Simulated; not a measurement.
# P8Pa6, r2SCAN: a self-consistent calculation at fixed positions

Program: an electronic-structure code (development build), plane waves with its own PAW datasets. The cell is strained, with displaced atoms. It was generated, and needn't be a real material.

## Input

Lengths are in Å, energies in eV and positions fractional. Keys for the starting density, mixing and convergence are left out.

```yaml
crystal:
  lattice:
    - [-4.359727, 4.415737, 4.334614]
    - [4.264348, -4.216285, 4.039784]
    - [4.302793, 4.159351, -4.135163]
  atoms:
    - { symbol: P, position: [0.114299, 0.155467, 0.168767] }
    - { symbol: P, position: [0.862643, 0.547724, 0.056217] }
    - { symbol: P, position: [0.528251, 0.99522, 0.334125] }
    - { symbol: P, position: [0.041047, 0.851133, 0.513178] }
    - { symbol: P, position: [0.369056, 0.538918, 0.03646] }
    - { symbol: P, position: [0.694015, 0.681164, 0.674858] }
    - { symbol: P, position: [0.005149, 0.335344, 0.526608] }
    - { symbol: P, position: [0.462574, 0.025758, 0.864595] }
    - { symbol: Pa, position: [0.275758, 0.623206, 0.372941] }
    - { symbol: Pa, position: [0.404544, 0.258965, 0.631756] }
    - { symbol: Pa, position: [0.764649, 0.8857, 0.124647] }
    - { symbol: Pa, position: [0.161411, 0.748074, 0.880895] }
    - { symbol: Pa, position: [0.580651, 0.321805, 0.213572] }
    - { symbol: Pa, position: [0.911079, 0.155721, 0.75069] }
kpoints:
  mp_grid: { grid: [3, 3, 3], shift: [0.0, 0.5, 0.5] }
magnetization:
  spin_polarized: false
scf:
  occupations: { method: gaussian, width: 0.1148 }
  lower_state_search: "off"
hamiltonian:
  pseudopotentials: { kind: paw }
  xc: r2scan
basis:
  ecutwfc: 500
```

## Result

- Free energy: -88032.8242 eV per cell, -6288.0589 eV per atom (its zero depends on the PAW datasets)
- Energy extrapolated to zero smearing: -88032.7510 eV per cell
- Valence electrons: 118
- k-points at the start of the run: 14
- Spin: not polarised

Electrons near each atom are the smooth valence density's integral over a sphere (radii in Å: P 1.39, Pa 1.40). The spheres may overlap, only waves up to 11 Å⁻¹ are summed, and the values aren't ionic charges.

| Atom | Electrons |
|---|---|
| P 1 | 4.83 |
| P 2 | 4.60 |
| P 3 | 4.80 |
| P 4 | 4.56 |
| P 5 | 4.81 |
| P 6 | 4.57 |
| P 7 | 4.82 |
| P 8 | 5.15 |
| Pa 9 | 9.64 |
| Pa 10 | 9.61 |
| Pa 11 | 9.76 |
| Pa 12 | 9.76 |
| Pa 13 | 9.80 |
| Pa 14 | 9.68 |

Long-wave Fourier components of the smooth valence density, as the integral over the cell of the density times exp(-iG·r), in electrons:

| h k l | d, Å | Re | Im |
|---|---|---|---|
| 1 0 0 | 6.131 | -2.38 | -4.03 |
| 1 -1 0 | 6.095 | -1.04 | 1.53 |
| 1 0 -1 | 6.052 | -2.71 | -2.51 |
| 0 0 1 | 6.020 | 3.49 | -1.44 |
| 0 1 0 | 5.920 | 2.05 | -1.92 |
| 0 1 -1 | 5.850 | -0.70 | 2.92 |
| 1 -1 1 | 4.284 | 1.34 | -2.25 |
| 1 -1 -1 | 4.282 | -2.85 | -1.07 |
| 1 1 -1 | 4.183 | -6.29 | 0.68 |
| 2 -1 0 | 3.569 | -2.24 | 19.8 |
| 2 -1 -1 | 3.553 | 3.31 | 18.4 |
| 2 0 -1 | 3.531 | 2.67 | -8.56 |
| 1 0 1 | 3.511 | 4.69 | 13.1 |
| 0 1 1 | 3.470 | 5.43 | 10.1 |

This state isn't known to be the ground state.
